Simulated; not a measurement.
# Br4, LDA: a self-consistent calculation at fixed positions

Program: an electronic-structure code (development build), plane waves with its own PAW datasets. The system is an isolated atom, molecule or cluster in a periodic box.

## Input

Lengths are in Å, energies in eV and positions fractional. Keys for the starting density, mixing and convergence are left out.

```yaml
crystal:
  lattice:
    - [14.175942, 0.0, 0.0]
    - [0.0, 12.75974, 0.0]
    - [0.0, 0.0, 13.342896]
  atoms:
    - { symbol: Br, position: [0.500519331, 0.527778615, 0.555565668] }
    - { symbol: Br, position: [0.462786978, 0.590802906, 0.391312987] }
    - { symbol: Br, position: [0.631682417, 0.40962652, 0.544550939] }
    - { symbol: Br, position: [0.368317583, 0.409197094, 0.608687013] }
kpoints:
  mp_grid: { grid: [1, 1, 1], shift: [0.0, 0.0, 0.0] }
magnetization:
  spin_polarized: false
scf:
  occupations: { method: fermi_dirac }
  lower_state_search: "off"
hamiltonian:
  pseudopotentials: { kind: paw }
  xc: lda
basis:
  ecutwfc: 420
```

## Result

- Free energy: -10772.2400 eV per cell, -2693.0600 eV per atom (its zero depends on the PAW datasets)
- Energy extrapolated to zero smearing: -10772.1800 eV per cell
- Valence electrons: 28
- k-points at the start of the run: 1
- Spin: not polarised

Electrons near each atom are the smooth valence density's integral over a sphere (radii in Å: Br 1.40). The spheres may overlap, only waves up to 11 Å⁻¹ are summed, and the values aren't ionic charges.

| Atom | Electrons |
|---|---|
| Br 1 | 5.99 |
| Br 2 | 5.96 |
| Br 3 | 5.95 |
| Br 4 | 5.92 |

Long-wave Fourier components of the smooth valence density, as its integral over the cell times exp(-iG·r), in electrons:

| h k l | d, Å | Re | Im |
|---|---|---|---|
| 1 0 0 | 14.176 | -22.3 | -1.59 |
| 0 0 1 | 13.343 | -23.0 | 4.10 |
| 0 1 0 | 12.760 | -23.3 | -2.51 |
| 1 0 1 | 9.716 | 19.1 | -1.84 |
| 1 0 -1 | 9.716 | 17.6 | 2.45 |
| 1 1 0 | 9.484 | 19.4 | 1.55 |
| 1 -1 0 | 9.484 | 17.9 | 0.95 |
| 0 1 1 | 9.222 | 24.2 | -1.31 |
| 0 1 -1 | 9.222 | 14.3 | 5.88 |
| 1 1 1 | 7.730 | -20.8 | -0.01 |
| 1 1 -1 | 7.730 | -12.1 | -1.34 |
| 1 -1 1 | 7.730 | -11.3 | 3.56 |
| 1 -1 -1 | 7.730 | -17.5 | -3.11 |
| 2 0 0 | 7.088 | 10.1 | 2.69 |

This state isn't known to be the ground state.
